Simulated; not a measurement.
# Cu2Pb2Te2, PBE0: a self-consistent calculation at fixed positions

Program: an electronic-structure code (development build), plane waves with its own PAW datasets. The cell is a known structure type with other elements put in, at an estimated volume. It was generated, and needn't be a real material.

## Input

Lengths are in Å, energies in eV and positions fractional. Keys for the starting density, mixing and convergence are left out.

```yaml
crystal:
  lattice:
    - [2.152727, 3.72863, 0.0]
    - [-2.152727, 3.72863, 0.0]
    - [0.0, 0.0, 9.605218]
  atoms:
    - { symbol: Cu, position: [0.3333, 0.3334, 0.75] }
    - { symbol: Cu, position: [0.6666, 0.6667, 0.25] }
    - { symbol: Pb, position: [0.0, 0.0, 0.0] }
    - { symbol: Pb, position: [0.0, 0.0, 0.5] }
    - { symbol: Te, position: [0.3333, 0.3334, 0.25] }
    - { symbol: Te, position: [0.6666, 0.6667, 0.75] }
kpoints:
  mp_grid: { grid: [3, 3, 1], shift: [0, 0, 0] }
magnetization:
  spin_polarized: false
scf:
  occupations: { method: fermi_dirac, width: 0.0366 }
hamiltonian:
  pseudopotentials: { kind: paw }
  xc: pbe0
basis:
  ecutwfc: 420
```

## Result

The hybrid ran on the mesh above. Its free energy and density were then corrected to a 5×5×2 mesh, by adding the change that a PBE run showed between the two meshes.

- Free energy: -51029.4639 eV per cell, -8504.9107 eV per atom (its zero depends on the PAW datasets)
- Valence electrons: 98
- k-points at the start of the run: 4
- Spin: not polarised

Electrons near each atom are the smooth valence density's integral over a sphere (radii in Å: Cu 1.40, Pb 1.40, Te 1.40). The spheres may overlap, only waves up to 11 Å⁻¹ are summed, and the values aren't ionic charges.

| Atom | Electrons |
|---|---|
| Cu 1 | 18.67 |
| Cu 2 | 18.67 |
| Pb 3 | 11.81 |
| Pb 4 | 11.81 |
| Te 5 | 14.28 |
| Te 6 | 14.28 |

Long-wave Fourier components of the smooth valence density, as its integral over the cell times exp(-iG·r), in electrons:

| h k l | d, Å | Re | Im |
|---|---|---|---|
| 0 0 2 | 4.803 | -38.1 | 0.00 |
| 0 1 0 | 3.729 | -9.02 | 0.01 |
| 1 0 0 | 3.729 | -9.02 | -0.01 |
| 1 1 0 | 3.729 | -8.98 | 0.00 |
| 0 1 1 | 3.476 | 8.61 | 0.00 |
| 0 1 -1 | 3.476 | -8.61 | 0.00 |
| 1 0 1 | 3.476 | 8.61 | 0.00 |
| 1 0 -1 | 3.476 | -8.61 | 0.00 |
| 1 1 1 | 3.476 | -8.58 | 0.00 |
| 1 1 -1 | 3.476 | 8.58 | 0.00 |
| 0 1 2 | 2.945 | 38.4 | -0.01 |
| 0 1 -2 | 2.945 | 38.4 | -0.01 |
| 1 0 2 | 2.945 | 38.4 | 0.01 |
| 1 0 -2 | 2.945 | 38.4 | 0.01 |

This state isn't known to be the ground state.
